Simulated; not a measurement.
# Os3TmB2, PBE: a self-consistent calculation at fixed positions

Program: an electronic-structure code (development build), plane waves with its own PAW datasets. The cell is a known structure type with other elements put in, then strained and with its atoms displaced. It was generated, and needn't be a real material.

## Input

Lengths are in Å, energies in eV and positions fractional. Keys for the starting density, mixing and convergence are left out.

```yaml
crystal:
  lattice:
    - [2.822685, 4.819084, -0.024268]
    - [-2.727106, 4.763901, -0.029709]
    - [0.003001, -0.017189, 3.063965]
  atoms:
    - { symbol: Os, position: [0.532448, 0.5109, 0.574701] }
    - { symbol: Os, position: [0.448829, 0.016975, 0.479996] }
    - { symbol: Os, position: [0.940042, 0.547132, 0.477229] }
    - { symbol: Tm, position: [0.027091, 0.960613, 0.0116] }
    - { symbol: B, position: [0.336911, 0.373191, 0.981181] }
    - { symbol: B, position: [0.641259, 0.657543, 0.014779] }
kpoints:
  mp_grid: { grid: [4, 4, 6], shift: [0.5, 0.0, 0.0] }
magnetization:
  spin_polarized: false
scf:
  occupations: { method: fermi_dirac }
  lower_state_search: "off"
hamiltonian:
  pseudopotentials: { kind: paw }
  xc: pbe
basis:
  ecutwfc: 420
```

## Result

- Free energy: -47375.4792 eV per cell, -7895.9132 eV per atom (its zero depends on the PAW datasets)
- Energy extrapolated to zero smearing: -47375.2644 eV per cell
- Valence electrons: 77
- k-points at the start of the run: 48
- Spin: not polarised

Electrons near each atom are the smooth valence density's integral over a sphere (radii in Å: Os 1.40, Tm 1.40, B 1.15). The spheres may overlap, only waves up to 11 Å⁻¹ are summed, and the values aren't ionic charges.

| Atom | Electrons |
|---|---|
| Os 1 | 15.70 |
| Os 2 | 15.03 |
| Os 3 | 15.22 |
| Tm 4 | 21.04 |
| B 5 | 3.02 |
| B 6 | 4.01 |

Long-wave Fourier components of the smooth valence density, as its integral over the cell times exp(-iG·r), in electrons:

| h k l | d, Å | Re | Im |
|---|---|---|---|
| 1 0 0 | 4.844 | 3.89 | -0.23 |
| 1 1 0 | 4.791 | 5.29 | -5.64 |
| 0 1 0 | 4.761 | 3.92 | 8.25 |
| 0 0 1 | 3.064 | -7.84 | 0.63 |
| 2 1 0 | 2.792 | 9.39 | 3.06 |
| 1 -1 0 | 2.775 | 10.2 | -15.6 |
| 1 2 0 | 2.744 | 8.25 | 4.74 |
| 1 1 -1 | 2.594 | 21.6 | 0.76 |
| 1 0 -1 | 2.594 | 20.3 | 0.35 |
| 0 1 -1 | 2.585 | 18.6 | 6.27 |
| 1 0 1 | 2.585 | 19.1 | -8.85 |
| 1 1 1 | 2.568 | 22.4 | 9.48 |
| 0 1 1 | 2.568 | 19.3 | -2.68 |
| 2 0 0 | 2.422 | 29.2 | 1.54 |

This state isn't known to be the ground state.
